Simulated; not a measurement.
# Li2Er2O4, r2SCAN: a self-consistent calculation at fixed positions

Program: an electronic-structure code (development build), plane waves with its own PAW datasets. The cell matches entry 4002498 of the Crystallography Open Database, at 1.022 times its volume per atom.

## Input

Lengths are in Å, energies in eV and positions fractional. Keys for the starting density, mixing and convergence are left out.

```yaml
crystal:
  lattice:
    - [0.0, 4.461869, 0.0]
    - [4.461869, 0.0, 0.0]
    - [2.230934, 2.230934, -5.14831]
  atoms:
    - { symbol: Li, position: [0.5, 0.5, 0.0] }
    - { symbol: Li, position: [0.25, 0.75, 0.5] }
    - { symbol: Er, position: [0.0, 0.0, 0.0], spin: 3.0 }
    - { symbol: Er, position: [0.75, 0.25, 0.5], spin: 3.0 }
    - { symbol: O, position: [0.2234, 0.2234, 0.5532] }
    - { symbol: O, position: [0.9734, 0.4734, 0.0532] }
    - { symbol: O, position: [0.5266, 0.0266, 0.9468] }
    - { symbol: O, position: [0.7766, 0.7766, 0.4468] }
kpoints:
  mp_grid: { grid: [5, 5, 4], shift: [0.5, 0.5, 0.0] }
magnetization:
  spin_polarized: true
scf:
  occupations: { method: fermi_dirac, width: 0.0309 }
hamiltonian:
  pseudopotentials: { kind: paw }
  xc: r2scan
basis:
  ecutwfc: 500
```

## Result

- Free energy: -26898.3753 eV per cell, -3362.2969 eV per atom (its zero depends on the PAW datasets)
- Energy extrapolated to zero smearing: -26898.3753 eV per cell
- Valence electrons: 74
- k-points at the start of the run: 51 (the crystal's symmetry wasn't imposed)
- Spin: collinear
- Total spin moment of the cell: about 6.0 μB

Electrons near each atom are the smooth valence density's integral over a sphere (radii in Å: Li 1.40, Er 1.40, O 0.95). The spheres may overlap, only waves up to 11 Å⁻¹ are summed, and the values aren't ionic charges. The spin moments are the program's own, from other spheres that don't overlap.

| Atom | Electrons | Spin moment, μB |
|---|---|---|
| Li 1 | 2.74 | 0.00 |
| Li 2 | 2.74 | 0.00 |
| Er 3 | 20.05 | 2.95 |
| Er 4 | 20.05 | 2.95 |
| O 5 | 5.73 | 0.01 |
| O 6 | 5.73 | 0.01 |
| O 7 | 5.73 | 0.01 |
| O 8 | 5.73 | 0.01 |

Long-wave Fourier components of the smooth valence density, as its integral over the cell times exp(-iG·r), in electrons:

| h k l | d, Å | Re | Im |
|---|---|---|---|
| 0 1 0 | 4.094 | 16.6 | -16.6 |
| 1 0 0 | 4.094 | 16.6 | 16.6 |
| 0 1 1 | 4.094 | 16.6 | 16.6 |
| 1 0 1 | 4.094 | 16.6 | -16.6 |
| 0 1 -1 | 2.720 | 7.59 | 7.58 |
| 1 0 -1 | 2.720 | 7.58 | -7.59 |
| 0 1 2 | 2.720 | 7.58 | -7.58 |
| 1 0 2 | 2.720 | 7.58 | 7.58 |
| 1 1 0 | 2.690 | 14.2 | 0.00 |
| 1 -1 1 | 2.690 | 14.2 | 0.00 |
| 1 -1 -1 | 2.690 | 14.2 | 0.00 |
| 1 1 2 | 2.690 | 14.2 | 0.00 |
| 0 0 2 | 2.574 | 42.2 | 0.00 |
| 0 2 1 | 2.231 | 40.1 | 0.00 |

This state isn't known to be the ground state. An open f shell has many self-consistent states, and a run often ends in a higher one.
